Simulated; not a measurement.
# Mn2Ti2O6, a composed functional +U: a self-consistent calculation at fixed positions

Program: an electronic-structure code (development build), plane waves with its own PAW datasets. The cell is strained, with displaced atoms. It was generated, and needn't be a real material.

## Input

Lengths are in Å, energies in eV and positions fractional. Keys for the starting density, mixing and convergence are left out.

```yaml
crystal:
  lattice:
    - [2.589061, 4.481716, 0.029044]
    - [-2.487103, 4.422851, 0.068027]
    - [-2.555291, 1.50383, 4.471433]
  atoms:
    - { symbol: Mn, position: [0.254983, 0.437293, 0.818883], spin: 4.5 }
    - { symbol: Mn, position: [0.737586, 0.452566, 0.29475], spin: -4.5 }
    - { symbol: Ti, position: [0.954277, 0.037218, 0.992493], spin: 1.0 }
    - { symbol: Ti, position: [0.507759, 0.992629, 0.476722], spin: -1.0 }
    - { symbol: O, position: [0.15864, 0.152257, 0.212782], spin: 0.0 }
    - { symbol: O, position: [0.735417, 0.917747, 0.198179], spin: 0.0 }
    - { symbol: O, position: [0.330324, 0.543029, 0.198895], spin: 0.0 }
    - { symbol: O, position: [0.186765, 0.182994, 0.682152], spin: 0.0 }
    - { symbol: O, position: [0.851644, 0.915141, 0.731164], spin: 0.0 }
    - { symbol: O, position: [0.608348, 0.510149, 0.698942], spin: 0.0 }
kpoints:
  mp_grid: { grid: [4, 5, 4], shift: [0.0, 0.0, 0.5] }
magnetization:
  spin_polarized: true
scf:
  occupations: { method: fermi_dirac }
hamiltonian:
  pseudopotentials: { kind: paw }
  xc: { exchange: { rpw86: 0.33, b88: 0.67 }, correlation: lyp }
  hubbard:
    projectors: all-electron-ortho-atomic
    sites:
      - { species: Mn, l: d, u_eff: 4.75 }
      - { species: Ti, l: d, u_eff: 6.37 }
basis:
  ecutwfc: 420
```

## Result

- Free energy: -16265.7756 eV per cell, -1626.5776 eV per atom (its zero depends on the PAW datasets)
- Energy extrapolated to zero smearing: -16265.7756 eV per cell
- Valence electrons: 90
- k-points at the start of the run: 40
- Spin: collinear
- Total spin moment of the cell: about 0.0 μB

Electrons near each atom are the smooth valence density's integral over a sphere (radii in Å: Mn 1.40, Ti 1.40, O 0.95). The spheres may overlap, only waves up to 11 Å⁻¹ are summed, and the values aren't ionic charges. The spin moments are the program's own, from other spheres that don't overlap.

| Atom | Electrons | Spin moment, μB |
|---|---|---|
| Mn 1 | 14.55 | 3.90 |
| Mn 2 | 14.32 | -3.92 |
| Ti 3 | 12.52 | -0.01 |
| Ti 4 | 11.94 | 0.04 |
| O 5 | 5.87 | 0.01 |
| O 6 | 5.95 | 0.00 |
| O 7 | 5.86 | -0.01 |
| O 8 | 5.80 | 0.01 |
| O 9 | 5.83 | -0.01 |
| O 10 | 5.90 | -0.01 |

Long-wave Fourier components of the smooth valence density, as its integral over the cell times exp(-iG·r), in electrons:

| h k l | d, Å | Re | Im |
|---|---|---|---|
| 0 0 1 | 4.435 | 1.93 | -1.54 |
| 1 0 0 | 4.220 | -0.71 | 1.61 |
| 1 1 0 | 4.193 | -0.32 | 1.59 |
| 0 1 1 | 4.178 | 1.19 | -2.32 |
| 1 1 1 | 3.738 | -2.26 | 7.25 |
| 1 0 -1 | 3.705 | 0.81 | -9.64 |
| 0 1 0 | 3.609 | -1.72 | -11.2 |
| 0 1 2 | 2.677 | 25.4 | -5.45 |
| 1 0 1 | 2.661 | 24.9 | -2.86 |
| 1 1 -1 | 2.636 | 23.2 | 12.8 |
| 2 1 0 | 2.588 | 16.0 | 9.90 |
| 1 -1 -1 | 2.537 | 20.9 | 0.84 |
| 1 2 1 | 2.536 | 20.2 | 7.49 |
| 1 1 2 | 2.306 | -3.18 | -0.57 |

This state isn't known to be the ground state.
